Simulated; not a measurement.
# S8Ti2Cs4Ag2, PBE +U: a self-consistent calculation at fixed positions

Program: an electronic-structure code (development build), plane waves with its own PAW datasets. The cell is a slab in vacuum. It was generated, and needn't be a real material.

## Input

Lengths are in Å, energies in eV and positions fractional. Keys for the starting density, mixing and convergence are left out.

```yaml
crystal:
  lattice:
    - [12.450423, 0.0, 0.0]
    - [-1.371423, -5.749581, 0.0]
    - [0.0, 0.0, 22.57831452]
  atoms:
    - { symbol: S, position: [0.130259, 0.628289, 0.62305297] }
    - { symbol: S, position: [0.136234, 0.580412, 0.44148062] }
    - { symbol: S, position: [0.356909, 0.256972, 0.43626575] }
    - { symbol: S, position: [0.351371, 0.165106, 0.62353257] }
    - { symbol: S, position: [0.863412, 0.173842, 0.5905128] }
    - { symbol: S, position: [0.850708, 0.761233, 0.47230621] }
    - { symbol: S, position: [0.638783, 0.073182, 0.4733989] }
    - { symbol: S, position: [0.636864, 0.650034, 0.59324653] }
    - { symbol: Ti, position: [0.746808, 0.907636, 0.52995352], spin: 1.0 }
    - { symbol: Ti, position: [0.255063, 0.423834, 0.37646743], spin: -1.0 }
    - { symbol: Cs, position: [0.102138, 0.103235, 0.53513881] }
    - { symbol: Cs, position: [0.388307, 0.741128, 0.53051065] }
    - { symbol: Cs, position: [0.89519, 0.24865, 0.37819959] }
    - { symbol: Cs, position: [0.613858, 0.60949, 0.37743782] }
    - { symbol: Ag, position: [0.751808, 0.394413, 0.52984001] }
    - { symbol: Ag, position: [0.255055, 0.940066, 0.38089975] }
  symmetry: { detect: false, time_reversal: true }
kpoints:
  mp_grid: { grid: [2, 3, 1], shift: [0.0, 0.5, 0.0] }
magnetization:
  spin_polarized: true
scf:
  occupations: { method: fermi_dirac }
  lower_state_search: "off"
hamiltonian:
  pseudopotentials: { kind: paw }
  xc: pbe
  hubbard:
    projectors: all-electron-ortho-atomic
    sites: [{ species: Ti, l: d, u_eff: 2.92 }]
efield:
  axis: 3
  dipole_correction: true
  amplitude: -0.053
basis:
  ecutwfc: 420
```

## Result

- Free energy: -50080.6743 eV per cell, -3130.0421 eV per atom (its zero depends on the PAW datasets)
- Energy extrapolated to zero smearing: -50080.4828 eV per cell
- Valence electrons: 146
- k-points at the start of the run: 4
- Spin: collinear
- Total spin moment of the cell: about -5.1 μB

Electrons near each atom are the smooth valence density's integral over a sphere (radii in Å: S 1.32, Ti 1.40, Cs 1.40, Ag 1.40). The spheres may overlap, only waves up to 11 Å⁻¹ are summed, and the values aren't ionic charges. The spin moments are the program's own, from other spheres that don't overlap.

| Atom | Electrons | Spin moment, μB |
|---|---|---|
| S 1 | 4.82 | -1.41 |
| S 2 | 5.22 | 0.04 |
| S 3 | 5.40 | 0.06 |
| S 4 | 4.83 | -1.36 |
| S 5 | 5.22 | -0.04 |
| S 6 | 5.43 | 0.00 |
| S 7 | 5.41 | 0.00 |
| S 8 | 5.18 | -0.04 |
| Ti 9 | 11.37 | -0.01 |
| Ti 10 | 10.82 | -1.14 |
| Cs 11 | 6.69 | -0.01 |
| Cs 12 | 6.69 | -0.01 |
| Cs 13 | 6.67 | 0.00 |
| Cs 14 | 6.67 | 0.00 |
| Ag 15 | 18.07 | -0.01 |
| Ag 16 | 18.05 | -0.01 |

Long-wave Fourier components of the smooth valence density, as its integral over the cell times exp(-iG·r), in electrons:

| h k l | d, Å | Re | Im |
|---|---|---|---|
| 0 0 1 | 22.578 | -123 | -15.3 |
| 1 0 0 | 12.111 | 0.03 | 0.17 |
| 0 0 2 | 11.289 | 68.9 | 18.5 |
| 1 0 1 | 10.672 | -17.5 | -5.82 |
| 1 0 -1 | 10.672 | 17.3 | -7.94 |
| 1 0 2 | 8.258 | 28.7 | 20.9 |
| 1 0 -2 | 8.258 | -28.1 | 24.0 |
| 0 0 3 | 7.526 | -12.7 | -6.04 |
| 1 0 3 | 6.392 | -29.8 | -35.2 |
| 1 0 -3 | 6.392 | 29.1 | -37.9 |
| 2 0 0 | 6.055 | -56.3 | 1.26 |
| 2 0 1 | 5.849 | 49.4 | 10.5 |
| 2 0 -1 | 5.849 | 46.4 | -12.4 |
| 0 1 0 | 5.750 | 0.63 | -3.88 |

This state isn't known to be the ground state.
